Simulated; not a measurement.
# Pr2Pt10, revPBE: a self-consistent calculation at fixed positions

Program: an electronic-structure code (development build), plane waves with its own PAW datasets. The cell is strained, with displaced atoms. It was generated, and needn't be a real material.

## Input

Lengths are in Å, energies in eV and positions fractional. Keys for the starting density, mixing and convergence are left out.

```yaml
crystal:
  lattice:
    - [2.780729, 4.621589, -0.036386]
    - [-2.656359, 4.549784, -0.026398]
    - [-0.016378, -0.059443, 9.134778]
  atoms:
    - { symbol: Pr, position: [0.942855, 0.009056, 0.996499] }
    - { symbol: Pr, position: [0.011444, 0.003593, 0.484897] }
    - { symbol: Pt, position: [0.447478, 0.564089, 0.299662] }
    - { symbol: Pt, position: [0.472116, 0.548706, 0.750234] }
    - { symbol: Pt, position: [0.481047, 0.028049, 0.245007] }
    - { symbol: Pt, position: [0.507789, 0.987291, 0.749912] }
    - { symbol: Pt, position: [0.982106, 0.545569, 0.258814] }
    - { symbol: Pt, position: [0.969446, 0.532141, 0.733564] }
    - { symbol: Pt, position: [0.338693, 0.297389, 0.019431] }
    - { symbol: Pt, position: [0.325738, 0.348782, 0.474991] }
    - { symbol: Pt, position: [0.678641, 0.649746, 0.991069] }
    - { symbol: Pt, position: [0.666498, 0.67527, 0.510414] }
kpoints:
  mp_grid: { grid: [4, 4, 2], shift: [0.0, 0.0, 0.5] }
magnetization:
  spin_polarized: false
scf:
  occupations: { method: fermi_dirac }
  lower_state_search: "off"
hamiltonian:
  pseudopotentials: { kind: paw }
  xc: revpbe
basis:
  ecutwfc: 420
```

## Result

- Free energy: -139214.7962 eV per cell, -11601.2330 eV per atom (its zero depends on the PAW datasets)
- Energy extrapolated to zero smearing: -139214.2456 eV per cell
- Valence electrons: 206
- k-points at the start of the run: 16
- Spin: not polarised

Electrons near each atom are the smooth valence density's integral over a sphere (radii in Å: Pr 1.40, Pt 1.40). The spheres may overlap, only waves up to 11 Å⁻¹ are summed, and the values aren't ionic charges.

| Atom | Electrons |
|---|---|
| Pr 1 | 10.37 |
| Pr 2 | 10.38 |
| Pt 3 | 17.46 |
| Pt 4 | 17.14 |
| Pt 5 | 17.21 |
| Pt 6 | 17.18 |
| Pt 7 | 17.11 |
| Pt 8 | 17.12 |
| Pt 9 | 17.02 |
| Pt 10 | 17.36 |
| Pt 11 | 17.01 |
| Pt 12 | 17.27 |

Long-wave Fourier components of the smooth valence density, as its integral over the cell times exp(-iG·r), in electrons:

| h k l | d, Å | Re | Im |
|---|---|---|---|
| 0 0 1 | 9.134 | -7.18 | -2.72 |
| 1 0 0 | 4.731 | -39.0 | -0.95 |
| 0 1 0 | 4.622 | -36.5 | 13.9 |
| 1 1 0 | 4.584 | -42.2 | 0.81 |
| 0 0 2 | 4.567 | -9.52 | 8.86 |
| 1 0 -1 | 4.218 | 11.0 | 6.44 |
| 1 0 1 | 4.185 | -9.32 | 4.41 |
| 0 1 -1 | 4.130 | 14.4 | -4.80 |
| 1 1 -1 | 4.119 | -13.2 | -0.09 |
| 0 1 1 | 4.117 | 2.24 | -6.45 |
| 1 1 1 | 4.075 | 4.16 | 2.00 |
| 1 0 -2 | 3.302 | 7.63 | 10.6 |
| 1 0 2 | 3.270 | 14.3 | -0.12 |
| 1 1 -2 | 3.257 | 13.6 | -11.0 |

This state isn't known to be the ground state.
